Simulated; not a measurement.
# O6W2, PBE: a self-consistent calculation at fixed positions

Program: an electronic-structure code (development build), plane waves with its own PAW datasets. The cell is strained, with displaced atoms. It was generated, and needn't be a real material.

## Input

Lengths are in Å, energies in eV and positions fractional. Keys for the starting density, mixing and convergence are left out.

```yaml
crystal:
  lattice:
    - [5.75561167, -0.03317251, 0.04676713]
    - [-0.03317251, 5.69083593, -0.02241743]
    - [0.03151186, -0.01510494, 3.86482986]
  atoms:
    - { symbol: O, position: [0.25022744, 0.2493369, 0.47223771] }
    - { symbol: O, position: [0.74910126, 0.75613939, 0.52238629] }
    - { symbol: W, position: [0.25937064, 0.25790122, 0.92760221] }
    - { symbol: W, position: [0.7549168, 0.75662842, 0.08498844] }
    - { symbol: O, position: [0.99403697, 0.99276795, 0.99669366] }
    - { symbol: O, position: [0.50736137, 0.99599249, 0.00020702] }
    - { symbol: O, position: [0.50970412, 0.49522493, 0.00343869] }
    - { symbol: O, position: [0.99601511, 0.50350373, 0.99342008] }
kpoints:
  mp_grid: { grid: [3, 3, 5], shift: [0.0, 0.5, 0.5] }
magnetization:
  spin_polarized: false
scf:
  occupations: { method: fermi_dirac }
  lower_state_search: "off"
hamiltonian:
  pseudopotentials: { kind: paw }
  xc: pbe
basis:
  ecutwfc: 420
```

## Result

- Free energy: -24174.7775 eV per cell, -3021.8472 eV per atom (its zero depends on the PAW datasets)
- Energy extrapolated to zero smearing: -24174.7757 eV per cell
- Valence electrons: 64
- k-points at the start of the run: 23
- Spin: not polarised

Electrons near each atom are the smooth valence density's integral over a sphere (radii in Å: O 0.95, W 1.40). The spheres may overlap, only waves up to 11 Å⁻¹ are summed, and the values aren't ionic charges.

| Atom | Electrons |
|---|---|
| O 1 | 5.79 |
| O 2 | 5.86 |
| W 3 | 12.74 |
| W 4 | 13.22 |
| O 5 | 5.64 |
| O 6 | 5.62 |
| O 7 | 5.64 |
| O 8 | 5.61 |

Long-wave Fourier components of the smooth valence density, as its integral over the cell times exp(-iG·r), in electrons:

| h k l | d, Å | Re | Im |
|---|---|---|---|
| 1 0 0 | 5.755 | -0.32 | 0.99 |
| 0 1 0 | 5.690 | 0.16 | 0.37 |
| 1 -1 0 | 4.070 | 28.5 | -0.16 |
| 1 1 0 | 4.023 | -28.3 | 2.21 |
| 0 0 1 | 3.864 | 25.8 | -0.60 |
| 1 0 1 | 3.232 | 5.66 | 0.57 |
| 0 1 -1 | 3.208 | -6.03 | 0.33 |
| 0 1 1 | 3.186 | 5.48 | -0.31 |
| 1 0 -1 | 3.184 | -5.90 | 0.43 |
| 2 0 0 | 2.877 | -4.77 | 0.84 |
| 0 2 0 | 2.845 | -4.66 | 2.25 |
| 1 -1 1 | 2.826 | 3.14 | -1.26 |
| 1 1 1 | 2.795 | -3.08 | 1.72 |
| 1 -1 -1 | 2.779 | 2.97 | 0.33 |

This state isn't known to be the ground state.
